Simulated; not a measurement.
# Cr4O6, a composed functional: a self-consistent calculation at fixed positions

Program: an electronic-structure code (development build), plane waves with its own PAW datasets. The cell matches entry 9016563 of the Crystallography Open Database, at 1.028 times its volume per atom.

## Input

Lengths are in Å, energies in eV and positions fractional. Keys for the starting density, mixing and convergence are left out.

```yaml
crystal:
  lattice:
    - [2.435657, 4.218677, 0.0]
    - [-2.435657, 4.218677, 0.0]
    - [0.0, -2.812451, 4.461642]
  atoms:
    - { symbol: Cr, position: [0.347, 0.347, 0.041] }
    - { symbol: Cr, position: [0.153, 0.153, 0.459] }
    - { symbol: Cr, position: [0.653, 0.653, 0.959] }
    - { symbol: Cr, position: [0.847, 0.847, 0.541] }
    - { symbol: O, position: [0.5605, 0.9395, 0.75] }
    - { symbol: O, position: [0.25, 0.5605, 0.75] }
    - { symbol: O, position: [0.9395, 0.25, 0.75] }
    - { symbol: O, position: [0.4395, 0.0605, 0.25] }
    - { symbol: O, position: [0.75, 0.4395, 0.25] }
    - { symbol: O, position: [0.0605, 0.75, 0.25] }
kpoints:
  mp_grid: { grid: [5, 5, 4], shift: [0.0, 0.0, 0.5] }
magnetization:
  spin_polarized: false
scf:
  occupations: { method: fermi_dirac }
  lower_state_search: "off"
hamiltonian:
  pseudopotentials: { kind: paw }
  xc: { exchange: rpw86, correlation: lyp }
basis:
  ecutwfc: 420
```

## Result

- Free energy: -17051.8217 eV per cell, -1705.1822 eV per atom (its zero depends on the PAW datasets)
- Energy extrapolated to zero smearing: -17051.5921 eV per cell
- Valence electrons: 92
- k-points at the start of the run: 30
- Spin: not polarised

Electrons near each atom are the smooth valence density's integral over a sphere (radii in Å: Cr 1.40, O 0.95). The spheres may overlap, only waves up to 11 Å⁻¹ are summed, and the values aren't ionic charges.

| Atom | Electrons |
|---|---|
| Cr 1 | 14.44 |
| Cr 2 | 14.44 |
| Cr 3 | 14.44 |
| Cr 4 | 14.44 |
| O 5 | 5.82 |
| O 6 | 5.82 |
| O 7 | 5.82 |
| O 8 | 5.82 |
| O 9 | 5.82 |
| O 10 | 5.82 |

Long-wave Fourier components of the smooth valence density, as its integral over the cell times exp(-iG·r), in electrons:

| h k l | d, Å | Re | Im |
|---|---|---|---|
| 1 0 -1 | 3.569 | -16.6 | 0.00 |
| 0 1 -1 | 3.569 | -16.6 | 0.00 |
| 1 1 0 | 3.569 | -16.6 | 0.00 |
| 1 0 1 | 2.622 | -23.7 | 0.00 |
| 0 1 1 | 2.622 | -23.7 | 0.00 |
| 1 1 -2 | 2.622 | -23.7 | 0.00 |
| 1 -1 0 | 2.436 | 20.8 | 0.00 |
| 2 1 -1 | 2.436 | 20.8 | 0.00 |
| 1 2 -1 | 2.436 | 20.8 | 0.00 |
| 0 0 2 | 2.231 | 4.85 | 0.00 |
| 1 -1 1 | 2.138 | -16.9 | 0.00 |
| 1 -1 -1 | 2.138 | 16.9 | 0.00 |
| 2 1 0 | 2.138 | 16.9 | 0.00 |
| 2 1 -2 | 2.138 | -16.9 | 0.00 |

This state isn't known to be the ground state.
